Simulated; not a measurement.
# CH2F2, a composed functional: a self-consistent calculation at fixed positions

Program: an electronic-structure code (development build), plane waves with its own PAW datasets. The system is an isolated atom, molecule or cluster in a periodic box.

## Input

Lengths are in Å, energies in eV and positions fractional. Keys for the starting density, mixing and convergence are left out.

```yaml
crystal:
  lattice:
    - [11.234446, 0.0, 0.0]
    - [0.0, 11.009155, 0.0]
    - [0.0, 0.0, 11.044854]
  atoms:
    - { symbol: C, position: [0.482276795, 0.510738668, 0.547758751] }
    - { symbol: H, position: [0.442828102, 0.422033347, 0.579330765] }
    - { symbol: F, position: [0.586429956, 0.53844006, 0.571866832] }
    - { symbol: F, position: [0.479164136, 0.493899377, 0.420669235] }
    - { symbol: H, position: [0.413570044, 0.577966653, 0.573202612] }
kpoints:
  mp_grid: { grid: [1, 1, 1], shift: [0, 0, 0] }
magnetization:
  spin_polarized: false
scf:
  occupations: { method: fermi_dirac }
hamiltonian:
  pseudopotentials: { kind: paw }
  xc:
    exchange: pbe
    correlation: pbe
    exx: [{ coeff: 0.256, omega: 0.909 }, { coeff: 0.138 }]
basis:
  ecutwfc: 420
```

## Result

- Free energy: -1897.8307 eV per cell, -379.5661 eV per atom (its zero depends on the PAW datasets)
- Valence electrons: 20
- k-points at the start of the run: 1
- Spin: not polarised

Electrons near each atom are the smooth valence density's integral over a sphere (radii in Å: C 1.06, H 0.66, F 0.96). The spheres may overlap, only waves up to 11 Å⁻¹ are summed, and the values aren't ionic charges.

| Atom | Electrons |
|---|---|
| C 1 | 5.53 |
| H 2 | 0.86 |
| F 3 | 7.00 |
| F 4 | 6.82 |
| H 5 | 0.88 |

Long-wave Fourier components of the smooth valence density, as its integral over the cell times exp(-iG·r), in electrons:

| h k l | d, Å | Re | Im |
|---|---|---|---|
| 1 0 0 | 11.234 | -18.2 | 1.48 |
| 0 0 1 | 11.045 | -17.5 | 1.55 |
| 0 1 0 | 11.009 | -19.0 | 1.63 |
| 1 0 1 | 7.876 | 14.4 | -2.33 |
| 1 0 -1 | 7.876 | 17.5 | -0.31 |
| 1 1 0 | 7.863 | 16.6 | -2.77 |
| 1 -1 0 | 7.863 | 18.1 | -0.12 |
| 0 1 1 | 7.797 | 15.8 | -2.77 |
| 0 1 -1 | 7.797 | 17.6 | -0.14 |
| 1 1 1 | 6.406 | -12.3 | 2.98 |
| 1 1 -1 | 6.406 | -16.8 | 1.97 |
| 1 -1 1 | 6.406 | -15.2 | 1.23 |
| 1 -1 -1 | 6.406 | -16.6 | -1.03 |
| 2 0 0 | 5.617 | 13.6 | -2.04 |

This state isn't known to be the ground state.
